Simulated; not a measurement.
# Ru8Nb4Co4, r2SCAN: a self-consistent calculation at fixed positions

Program: an electronic-structure code (development build), plane waves with its own PAW datasets. The cell is a known structure type with other elements put in, at an estimated volume. It was generated, and needn't be a real material.

## Input

Lengths are in Å, energies in eV and positions fractional. Keys for the starting density, mixing and convergence are left out.

```yaml
crystal:
  lattice:
    - [6.131852, 0.0, 0.0]
    - [0.0, 5.310622, 0.0]
    - [-0.273668, 0.0, 6.725993]
  atoms:
    - { symbol: Ru, position: [0.318, 0.2428, 0.25264] }
    - { symbol: Ru, position: [0.682, 0.7428, 0.24736] }
    - { symbol: Ru, position: [0.682, 0.7572, 0.74736] }
    - { symbol: Ru, position: [0.318, 0.2572, 0.75264] }
    - { symbol: Ru, position: [0.2309, 0.7516, 0.9708] }
    - { symbol: Ru, position: [0.7691, 0.2516, 0.5292] }
    - { symbol: Ru, position: [0.7691, 0.2484, 0.0292] }
    - { symbol: Ru, position: [0.2309, 0.7484, 0.4708] }
    - { symbol: Nb, position: [0.0187, 0.5217, 0.1963] }
    - { symbol: Nb, position: [0.9813, 0.0217, 0.3037] }
    - { symbol: Nb, position: [0.9813, 0.4783, 0.8037] }
    - { symbol: Nb, position: [0.0187, 0.9783, 0.6963] }
    - { symbol: Co, position: [0.1108, 0.3534, 0.4955] }
    - { symbol: Co, position: [0.8892, 0.8534, 0.0045] }
    - { symbol: Co, position: [0.8892, 0.6466, 0.5045] }
    - { symbol: Co, position: [0.1108, 0.1466, 0.9955] }
kpoints:
  mp_grid: { grid: [3, 4, 3], shift: [0.0, 0.5, 0.0] }
magnetization:
  spin_polarized: false
scf:
  occupations: { method: methfessel_paxton, width: 0.0214 }
  lower_state_search: "off"
hamiltonian:
  pseudopotentials: { kind: paw }
  xc: r2scan
basis:
  ecutwfc: 500
```

## Result

- Free energy: -85879.1948 eV per cell, -5367.4497 eV per atom (its zero depends on the PAW datasets)
- Energy extrapolated to zero smearing: -85879.1947 eV per cell
- Valence electrons: 248
- k-points at the start of the run: 10
- Spin: not polarised

Electrons near each atom are the smooth valence density's integral over a sphere (radii in Å: Ru 1.40, Nb 1.40, Co 1.39). The spheres may overlap, only waves up to 11 Å⁻¹ are summed, and the values aren't ionic charges.

| Atom | Electrons |
|---|---|
| Ru 1 | 15.64 |
| Ru 2 | 15.64 |
| Ru 3 | 15.64 |
| Ru 4 | 15.64 |
| Ru 5 | 15.84 |
| Ru 6 | 15.84 |
| Ru 7 | 15.84 |
| Ru 8 | 15.84 |
| Nb 9 | 12.88 |
| Nb 10 | 12.88 |
| Nb 11 | 12.88 |
| Nb 12 | 12.88 |
| Co 13 | 19.20 |
| Co 14 | 19.20 |
| Co 15 | 19.20 |
| Co 16 | 19.20 |

Long-wave Fourier components of the smooth valence density, as its integral over the cell times exp(-iG·r), in electrons:

| h k l | d, Å | Re | Im |
|---|---|---|---|
| 1 0 0 | 6.127 | 75.3 | 0.00 |
| 0 1 1 | 4.168 | 23.3 | 0.00 |
| 0 1 -1 | 4.168 | 23.3 | 0.00 |
| 1 1 0 | 4.013 | -24.6 | 0.00 |
| 1 -1 0 | 4.013 | 24.6 | 0.00 |
| 1 1 -1 | 3.487 | 12.5 | 0.00 |
| 1 -1 -1 | 3.487 | 12.5 | 0.00 |
| 1 1 1 | 3.406 | 17.2 | 0.00 |
| 1 -1 1 | 3.406 | 17.2 | 0.00 |
| 0 0 2 | 3.363 | 26.4 | 0.00 |
| 2 0 0 | 3.063 | -28.1 | 0.00 |
| 1 0 -2 | 3.000 | 23.0 | 0.00 |
| 1 0 2 | 2.899 | 51.7 | 0.00 |
| 0 1 2 | 2.841 | -7.58 | 0.00 |

This state isn't known to be the ground state.
